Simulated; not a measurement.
# Sn5Ni6La3, PBE: a self-consistent calculation at fixed positions

Program: an electronic-structure code (development build), plane waves with its own PAW datasets. The cell is a known structure type with other elements put in, at an estimated volume. It was generated, and needn't be a real material.

## Input

Lengths are in Å, energies in eV and positions fractional. Keys for the starting density, mixing and convergence are left out.

```yaml
crystal:
  lattice:
    - [-2.194573, 4.944199, 6.448977]
    - [4.389146, 0.0, 0.0]
    - [2.194573, 4.944199, -6.448977]
  atoms:
    - { symbol: Sn, position: [0.67812, 0.33069, 0.01674] }
    - { symbol: Sn, position: [0.98326, 0.33069, 0.32188] }
    - { symbol: Sn, position: [0.32188, 0.66931, 0.98326] }
    - { symbol: Sn, position: [0.01674, 0.66931, 0.67812] }
    - { symbol: Ni, position: [0.69303, 0.5, 0.69303] }
    - { symbol: Ni, position: [0.30697, 0.5, 0.30697] }
    - { symbol: La, position: [0.30821, 0.30821, 0.69179] }
    - { symbol: La, position: [0.69179, 0.69179, 0.30821] }
    - { symbol: Sn, position: [0.5, 0.0, 0.5] }
    - { symbol: Ni, position: [0.40492, 0.1217, 0.16152] }
    - { symbol: Ni, position: [0.83848, 0.1217, 0.59508] }
    - { symbol: Ni, position: [0.59508, 0.8783, 0.83848] }
    - { symbol: Ni, position: [0.16152, 0.8783, 0.40492] }
    - { symbol: La, position: [0.0, 0.0, 0.0] }
kpoints:
  mp_grid: { grid: [3, 4, 3], shift: [0.5, 0.5, 0.5] }
magnetization:
  spin_polarized: false
scf:
  occupations: { method: fermi_dirac }
  lower_state_search: "off"
hamiltonian:
  pseudopotentials: { kind: paw }
  xc: pbe
basis:
  ecutwfc: 420
```

## Result

- Free energy: -83916.5999 eV per cell, -5994.0428 eV per atom (its zero depends on the PAW datasets)
- Energy extrapolated to zero smearing: -83916.4071 eV per cell
- Valence electrons: 211
- k-points at the start of the run: 12
- Spin: not polarised

Electrons near each atom are the smooth valence density's integral over a sphere (radii in Å: Sn 1.40, Ni 1.38, La 1.40). The spheres may overlap, only waves up to 11 Å⁻¹ are summed, and the values aren't ionic charges.

| Atom | Electrons |
|---|---|
| Sn 1 | 12.43 |
| Sn 2 | 12.43 |
| Sn 3 | 12.43 |
| Sn 4 | 12.43 |
| Ni 5 | 17.52 |
| Ni 6 | 17.52 |
| La 7 | 8.33 |
| La 8 | 8.33 |
| Sn 9 | 12.41 |
| Ni 10 | 17.58 |
| Ni 11 | 17.58 |
| Ni 12 | 17.58 |
| Ni 13 | 17.58 |
| La 14 | 8.22 |

Long-wave Fourier components of the smooth valence density, as its integral over the cell times exp(-iG·r), in electrons:

| h k l | d, Å | Re | Im |
|---|---|---|---|
| 1 0 0 | 7.848 | -18.3 | 0.00 |
| 0 0 1 | 7.848 | -18.3 | 0.00 |
| 1 0 -1 | 6.449 | 18.7 | 0.00 |
| 1 0 1 | 4.944 | -65.5 | 0.00 |
| 0 1 0 | 4.155 | 5.80 | 0.00 |
| 1 -1 -1 | 4.155 | 5.80 | 0.00 |
| 1 -1 0 | 4.012 | -17.2 | 0.00 |
| 0 1 1 | 4.012 | -17.2 | 0.00 |
| 1 0 -2 | 3.943 | -18.8 | 0.00 |
| 2 0 -1 | 3.943 | -18.8 | 0.00 |
| 2 0 0 | 3.924 | -11.1 | 0.00 |
| 0 0 2 | 3.924 | -11.1 | 0.00 |
| 1 1 0 | 3.406 | 9.23 | 0.00 |
| 2 -1 -1 | 3.406 | 9.23 | 0.00 |

This state isn't known to be the ground state.
